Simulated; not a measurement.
# In3Tm, PBE +U with spin-orbit coupling: a self-consistent calculation at fixed positions

Program: an electronic-structure code (development build), plane waves with its own PAW datasets. The cell matches entry 1539395 of the Crystallography Open Database, at 1.015 times its volume per atom.

## Input

Lengths are in Å, energies in eV and positions fractional. Keys for the starting density, mixing and convergence are left out.

```yaml
crystal:
  lattice:
    - [4.57213164, 0.0, 0.0]
    - [0.0, 4.57213164, 0.0]
    - [0.0, 0.0, 4.57213164]
  atoms:
    - { symbol: In, position: [0.0, 0.5, 0.5] }
    - { symbol: In, position: [0.5, 0.0, 0.5] }
    - { symbol: In, position: [0.5, 0.5, 0.0] }
    - { symbol: Tm, position: [0.0, 0.0, 0.0], spin: 2, spin_axis: [-0.97032, 0.02424, -0.2406] }
kpoints:
  mp_grid: { grid: [4, 4, 4], shift: [0.0, 0.0, 0.0] }
magnetization:
  noncollinear: true
  spin_orbit: true
scf:
  occupations: { method: gaussian, width: 0.015 }
hamiltonian:
  pseudopotentials: { kind: paw_fr }
  xc: pbe
  hubbard:
    projectors: all-electron-ortho-atomic
    sites: [{ species: Tm, l: f, u_eff: 4.68 }]
basis:
  ecutwfc: 420
```

## Result

- Free energy: -29726.9889 eV per cell, -7431.7472 eV per atom (its zero depends on the PAW datasets)
- Energy extrapolated to zero smearing: -29726.9887 eV per cell
- Valence electrons: 62
- k-points at the start of the run: 36
- Spin: spinor wavefunctions
- Total spin moment of the cell: about (0.1, -0.1, 0.0) μB

Electrons near each atom are the smooth valence density's integral over a sphere (radii in Å: In 1.40, Tm 1.40). The spheres may overlap, only waves up to 11 Å⁻¹ are summed, and the values aren't ionic charges. The spin moments are the program's own, under a smooth weight round each atom that overlaps its neighbours', so an atom can show some of a neighbour's spin and they needn't add up to the total.

| Atom | Electrons | Spin moment (x, y, z), μB |
|---|---|---|
| In 1 | 11.51 | 0.00, 0.00, 0.00 |
| In 2 | 11.51 | 0.00, 0.00, 0.00 |
| In 3 | 11.51 | 0.00, 0.00, 0.00 |
| Tm 4 | 20.94 | 0.05, -0.05, 0.00 |

Eigenvalues of the Hubbard occupation matrices (spin and orbital together):

- Tm 4 4f: 0.00 0.94 0.97 0.98 0.98 0.98 0.99 1.00 1.00 1.00 1.00 1.00 1.00 1.00

Long-wave Fourier components of the smooth valence density, as its integral over the cell times exp(-iG·r), in electrons:

| h k l | d, Å | Re | Im |
|---|---|---|---|
| 0 0 1 | 4.572 | 9.09 | 0.00 |
| 0 1 0 | 4.572 | 9.08 | 0.00 |
| 1 0 0 | 4.572 | 9.08 | 0.00 |
| 0 1 1 | 3.233 | 8.38 | 0.00 |
| 0 1 -1 | 3.233 | 8.38 | 0.00 |
| 1 0 1 | 3.233 | 8.39 | 0.00 |
| 1 0 -1 | 3.233 | 8.39 | 0.00 |
| 1 1 0 | 3.233 | 8.37 | 0.00 |
| 1 -1 0 | 3.233 | 8.38 | 0.00 |
| 1 1 1 | 2.640 | 34.6 | 0.00 |
| 1 1 -1 | 2.640 | 34.6 | 0.00 |
| 1 -1 1 | 2.640 | 34.6 | 0.00 |
| 1 -1 -1 | 2.640 | 34.6 | 0.00 |
| 0 0 2 | 2.286 | 30.1 | 0.00 |

This state isn't known to be the ground state. An open f shell has many self-consistent states, and a run often ends in a higher one.
